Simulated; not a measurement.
# CuCl2Ca2O2, PBE +U with spin-orbit coupling: a self-consistent calculation at fixed positions

Program: an electronic-structure code (development build), plane waves with its own PAW datasets. The cell matches entry 1550295 of the Crystallography Open Database, at 1.034 times its volume per atom.

## Input

Lengths are in Å, energies in eV and positions fractional. Keys for the starting density, mixing and convergence are left out.

```yaml
crystal:
  lattice:
    - [0.0, 3.911283, 0.0]
    - [3.911283, 0.0, 0.0]
    - [1.955641, 1.955641, -7.600154]
  atoms:
    - { symbol: Cu, position: [0.5, 0.5, 0.0], spin: 1, spin_axis: [0.2418, 0.2418, -0.93971] }
    - { symbol: Cl, position: [0.31738, 0.31738, 0.36524] }
    - { symbol: Cl, position: [0.68262, 0.68262, 0.63476] }
    - { symbol: Ca, position: [0.10434, 0.10434, 0.79132] }
    - { symbol: Ca, position: [0.89566, 0.89566, 0.20868] }
    - { symbol: O, position: [0.5, 0.0, 0.0] }
    - { symbol: O, position: [0.0, 0.5, 0.0] }
kpoints:
  mp_grid: { grid: [5, 5, 3], shift: [0.0, 0.0, 0.0] }
magnetization:
  noncollinear: true
  spin_orbit: true
scf:
  occupations: { method: fermi_dirac, width: 0.0183 }
hamiltonian:
  pseudopotentials: { kind: paw_fr }
  xc: pbe
  hubbard:
    projectors: all-electron-ortho-atomic
    sites: [{ species: Cu, l: d, u_eff: 2.05 }]
basis:
  ecutwfc: 420
```

## Result

- Free energy: -13562.0499 eV per cell, -1937.4357 eV per atom (its zero depends on the PAW datasets)
- Energy extrapolated to zero smearing: -13562.0490 eV per cell
- Valence electrons: 65
- k-points at the start of the run: 24
- Spin: spinor wavefunctions
- Total spin moment of the cell: about (0.0, 0.0, 0.0) μB

Electrons near each atom are the smooth valence density's integral over a sphere (radii in Å: Cu 1.40, Cl 1.28, Ca 1.40, O 0.95). The spheres may overlap, only waves up to 11 Å⁻¹ are summed, and the values aren't ionic charges. The spin moments are the program's own, under a smooth weight round each atom that overlaps its neighbours', so an atom can show some of a neighbour's spin and they needn't add up to the total.

| Atom | Electrons | Spin moment (x, y, z), μB |
|---|---|---|
| Cu 1 | 19.14 | 0.01, 0.01, -0.02 |
| Cl 2 | 6.24 | 0.00, 0.00, 0.00 |
| Cl 3 | 6.24 | 0.00, 0.00, 0.00 |
| Ca 4 | 8.44 | 0.00, 0.00, 0.00 |
| Ca 5 | 8.44 | 0.00, 0.00, 0.00 |
| O 6 | 5.67 | 0.00, 0.00, -0.01 |
| O 7 | 5.67 | 0.00, 0.00, -0.01 |

Eigenvalues of the Hubbard occupation matrices (spin and orbital together):

- Cu 1 3d: 0.75 0.78 0.98 0.98 1.00 1.00 1.00 1.00 1.00 1.00

Long-wave Fourier components of the smooth valence density, as its integral over the cell times exp(-iG·r), in electrons:

| h k l | d, Å | Re | Im |
|---|---|---|---|
| 0 0 1 | 7.600 | 25.8 | 0.00 |
| 0 0 2 | 3.800 | 13.4 | 0.00 |
| 0 1 0 | 3.788 | -9.08 | 0.00 |
| 1 0 0 | 3.788 | -9.08 | 0.00 |
| 0 1 1 | 3.788 | -9.08 | 0.00 |
| 1 0 1 | 3.788 | -9.08 | 0.00 |
| 0 1 -1 | 3.096 | -12.0 | 0.00 |
| 1 0 -1 | 3.096 | -12.0 | 0.00 |
| 0 1 2 | 3.096 | -12.0 | 0.00 |
| 1 0 2 | 3.096 | -12.0 | 0.00 |
| 1 -1 0 | 2.766 | 22.1 | 0.00 |
| 1 1 1 | 2.766 | 22.1 | 0.00 |
| 1 1 0 | 2.599 | 4.29 | 0.00 |
| 1 -1 1 | 2.599 | 4.29 | 0.00 |

This state isn't known to be the ground state.
